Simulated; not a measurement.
# Rb2NaCrF6, PBE: a self-consistent calculation at fixed positions

Program: an electronic-structure code (development build), plane waves with its own PAW datasets. The cell is strained, with displaced atoms. It was generated, and needn't be a real material.

## Input

Lengths are in Å, energies in eV and positions fractional. Keys for the starting density, mixing and convergence are left out.

```yaml
crystal:
  lattice:
    - [-0.02934, 4.336445, 4.270975]
    - [4.146523, -0.044239, 4.285875]
    - [4.16457, 4.369392, -0.062286]
  atoms:
    - { symbol: Rb, position: [0.272632, 0.234601, 0.238089] }
    - { symbol: Rb, position: [0.704777, 0.766587, 0.722094] }
    - { symbol: Na, position: [0.50953, 0.461769, 0.475896] }
    - { symbol: Cr, position: [0.000556, 0.975767, 0.998365] }
    - { symbol: F, position: [0.816072, 0.197068, 0.198734] }
    - { symbol: F, position: [0.284323, 0.768016, 0.187059] }
    - { symbol: F, position: [0.232854, 0.752478, 0.724136] }
    - { symbol: F, position: [0.728241, 0.217638, 0.79595] }
    - { symbol: F, position: [0.223161, 0.212805, 0.803526] }
    - { symbol: F, position: [0.738825, 0.770863, 0.214724] }
kpoints:
  mp_grid: { grid: [4, 4, 4], shift: [0.0, 0.5, 0.0] }
magnetization:
  spin_polarized: false
scf:
  occupations: { method: cold, width: 0.0602 }
  lower_state_search: "off"
hamiltonian:
  pseudopotentials: { kind: paw }
  xc: pbe
basis:
  ecutwfc: 420
```

## Result

- Free energy: -16257.3338 eV per cell, -1625.7334 eV per atom (its zero depends on the PAW datasets)
- Energy extrapolated to zero smearing: -16257.3195 eV per cell
- Valence electrons: 83
- k-points at the start of the run: 32
- Spin: not polarised

Electrons near each atom are the smooth valence density's integral over a sphere (radii in Å: Rb 1.40, Na 1.40, Cr 1.40, F 0.96). The spheres may overlap, only waves up to 11 Å⁻¹ are summed, and the values aren't ionic charges.

| Atom | Electrons |
|---|---|
| Rb 1 | 7.48 |
| Rb 2 | 7.47 |
| Na 3 | 8.39 |
| Cr 4 | 13.87 |
| F 5 | 6.76 |
| F 6 | 6.69 |
| F 7 | 6.68 |
| F 8 | 6.68 |
| F 9 | 6.70 |
| F 10 | 6.69 |

Long-wave Fourier components of the smooth valence density, as the integral over the cell of the density times exp(-iG·r), in electrons:

| h k l | d, Å | Re | Im |
|---|---|---|---|
| 0 0 1 | 4.988 | 12.2 | -0.77 |
| 0 1 0 | 4.959 | 11.8 | 0.56 |
| 1 0 0 | 4.939 | 2.74 | -0.19 |
| 1 1 1 | 4.893 | 5.45 | -0.31 |
| 1 0 1 | 4.375 | 19.4 | 0.22 |
| 1 1 0 | 4.309 | 18.9 | 0.21 |
| 0 1 1 | 4.170 | 19.7 | -0.43 |
| 0 1 -1 | 3.098 | 15.8 | -1.14 |
| 2 1 1 | 3.043 | 12.1 | 3.53 |
| 1 -1 0 | 3.023 | 13.9 | 1.97 |
| 1 1 2 | 3.014 | 13.2 | 1.44 |
| 1 0 -1 | 3.014 | 13.7 | -0.69 |
| 1 2 1 | 2.980 | 12.6 | 3.01 |
| 1 0 2 | 2.636 | 3.38 | -1.34 |

This state isn't known to be the ground state. Spin polarisation was switched off, and a magnetic state may lie much lower.
